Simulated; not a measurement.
# Pr2Pt4, PBE: a self-consistent calculation at fixed positions

Program: an electronic-structure code (development build), plane waves with its own PAW datasets. The cell is disordered. It was generated, and needn't be a real material.

## Input

Lengths are in Å, energies in eV and positions fractional. Keys for the starting density, mixing and convergence are left out.

```yaml
crystal:
  lattice:
    - [5.422601, -0.165799, 0.262109]
    - [-1.026604, 5.208659, -0.039232]
    - [-0.399891, -0.339541, 4.33837]
  atoms:
    - { symbol: Pr, position: [0.005388, 0.911871, 0.337074] }
    - { symbol: Pr, position: [0.430499, 0.603868, 0.197653] }
    - { symbol: Pt, position: [0.759275, 0.093855, 0.838868] }
    - { symbol: Pt, position: [0.538946, 0.135559, 0.314491] }
    - { symbol: Pt, position: [0.736976, 0.535537, 0.711932] }
    - { symbol: Pt, position: [0.13137, 0.39726, 0.669828] }
kpoints:
  mp_grid: { grid: [4, 4, 4], shift: [0.0, 0.0, 0.0] }
magnetization:
  spin_polarized: false
scf:
  occupations: { method: fermi_dirac }
  lower_state_search: "off"
hamiltonian:
  pseudopotentials: { kind: paw }
  xc: pbe
basis:
  ecutwfc: 420
```

## Result

- Free energy: -63962.4608 eV per cell, -10660.4101 eV per atom (its zero depends on the PAW datasets)
- Energy extrapolated to zero smearing: -63962.1108 eV per cell
- Valence electrons: 98
- k-points at the start of the run: 36
- Spin: not polarised

Electrons near each atom are the smooth valence density's integral over a sphere (radii in Å: Pr 1.40, Pt 1.40). The spheres may overlap, only waves up to 11 Å⁻¹ are summed, and the values aren't ionic charges.

| Atom | Electrons |
|---|---|
| Pr 1 | 10.65 |
| Pr 2 | 10.75 |
| Pt 3 | 17.37 |
| Pt 4 | 17.28 |
| Pt 5 | 17.31 |
| Pt 6 | 17.26 |

Long-wave Fourier components of the smooth valence density, as its integral over the cell times exp(-iG·r), in electrons:

| h k l | d, Å | Re | Im |
|---|---|---|---|
| 1 0 0 | 5.285 | -3.95 | 18.4 |
| 0 1 0 | 5.160 | -3.70 | -14.6 |
| 0 0 1 | 4.353 | -9.84 | 9.80 |
| 1 -1 0 | 4.199 | -4.83 | 7.35 |
| 0 1 -1 | 3.461 | -2.84 | 21.1 |
| 1 0 -1 | 3.459 | 10.2 | -11.8 |
| 1 1 0 | 3.333 | 0.12 | 12.2 |
| 1 0 1 | 3.269 | -17.6 | 22.8 |
| 0 1 1 | 3.208 | 12.2 | -15.4 |
| 1 -1 1 | 3.048 | -12.4 | 7.28 |
| 1 -1 -1 | 2.997 | 9.75 | 8.39 |
| 1 1 -1 | 2.764 | -1.05 | 9.42 |
| 2 0 0 | 2.643 | -3.65 | -11.0 |
| 2 -1 0 | 2.604 | 18.7 | 2.69 |

This state isn't known to be the ground state.
